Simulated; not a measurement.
# Sr2S2Cu2F2, r2SCAN +U: a self-consistent calculation at fixed positions

Program: an electronic-structure code (development build), plane waves with its own PAW datasets. The cell matches entry 1528746 of the Crystallography Open Database, at 1.048 times its volume per atom.

## Input

Lengths are in Å, energies in eV and positions fractional. Keys for the starting density, mixing and convergence are left out.

```yaml
crystal:
  lattice:
    - [4.01806668, 0.0, 0.0]
    - [0.0, 4.01806668, 0.0]
    - [0.0, 0.0, 8.79485323]
  atoms:
    - { symbol: Sr, position: [0.25, 0.25, 0.1677] }
    - { symbol: Sr, position: [0.75, 0.75, 0.8323] }
    - { symbol: S, position: [0.25, 0.25, 0.6648] }
    - { symbol: S, position: [0.75, 0.75, 0.3352] }
    - { symbol: Cu, position: [0.25, 0.75, 0.0], spin: 1.0 }
    - { symbol: Cu, position: [0.75, 0.25, 0.0], spin: 1.0 }
    - { symbol: F, position: [0.25, 0.75, 0.5] }
    - { symbol: F, position: [0.75, 0.25, 0.5] }
kpoints:
  mp_grid: { grid: [5, 5, 2], shift: [0.0, 0.0, 0.5] }
magnetization:
  spin_polarized: true
scf:
  occupations: { method: fermi_dirac, width: 0.0631 }
  lower_state_search: "off"
hamiltonian:
  pseudopotentials: { kind: paw }
  xc: r2scan
  hubbard:
    projectors: all-electron-ortho-atomic
    sites: [{ species: Cu, l: d, u: 5.26, j: 0.61 }]
basis:
  ecutwfc: 500
```

## Result

- Free energy: -23795.2841 eV per cell, -2974.4105 eV per atom (its zero depends on the PAW datasets)
- Energy extrapolated to zero smearing: -23795.2601 eV per cell
- Valence electrons: 84
- k-points at the start of the run: 6
- Spin: collinear
- Total spin moment of the cell: about -3.7 μB

Electrons near each atom are the smooth valence density's integral over a sphere (radii in Å: Sr 1.40, S 1.32, Cu 1.40, F 0.96). The spheres may overlap, only waves up to 11 Å⁻¹ are summed, and the values aren't ionic charges. The spin moments are the program's own, from other spheres that don't overlap.

| Atom | Electrons | Spin moment, μB |
|---|---|---|
| Sr 1 | 8.34 | -0.02 |
| Sr 2 | 8.34 | -0.02 |
| S 3 | 4.90 | -0.94 |
| S 4 | 4.90 | -0.94 |
| Cu 5 | 18.74 | -0.05 |
| Cu 6 | 18.74 | -0.05 |
| F 7 | 6.56 | -0.46 |
| F 8 | 6.56 | -0.46 |

Long-wave Fourier components of the smooth valence density, as its integral over the cell times exp(-iG·r), in electrons:

| h k l | d, Å | Re | Im |
|---|---|---|---|
| 0 0 1 | 8.795 | 26.2 | 0.00 |
| 0 0 2 | 4.397 | 35.4 | 0.00 |
| 0 1 1 | 3.655 | -3.97 | 0.00 |
| 0 1 -1 | 3.655 | 3.97 | 0.00 |
| 1 0 1 | 3.655 | -3.97 | 0.00 |
| 1 0 -1 | 3.655 | 3.97 | 0.00 |
| 0 1 2 | 2.966 | -12.1 | 0.00 |
| 0 1 -2 | 2.966 | 12.1 | 0.00 |
| 1 0 2 | 2.966 | -12.1 | 0.00 |
| 1 0 -2 | 2.966 | 12.1 | 0.00 |
| 0 0 3 | 2.932 | 14.0 | 0.00 |
| 1 1 0 | 2.841 | 25.9 | 0.00 |
| 1 -1 0 | 2.841 | -25.9 | 0.00 |
| 1 1 1 | 2.704 | 15.5 | 0.00 |

This state isn't known to be the ground state.
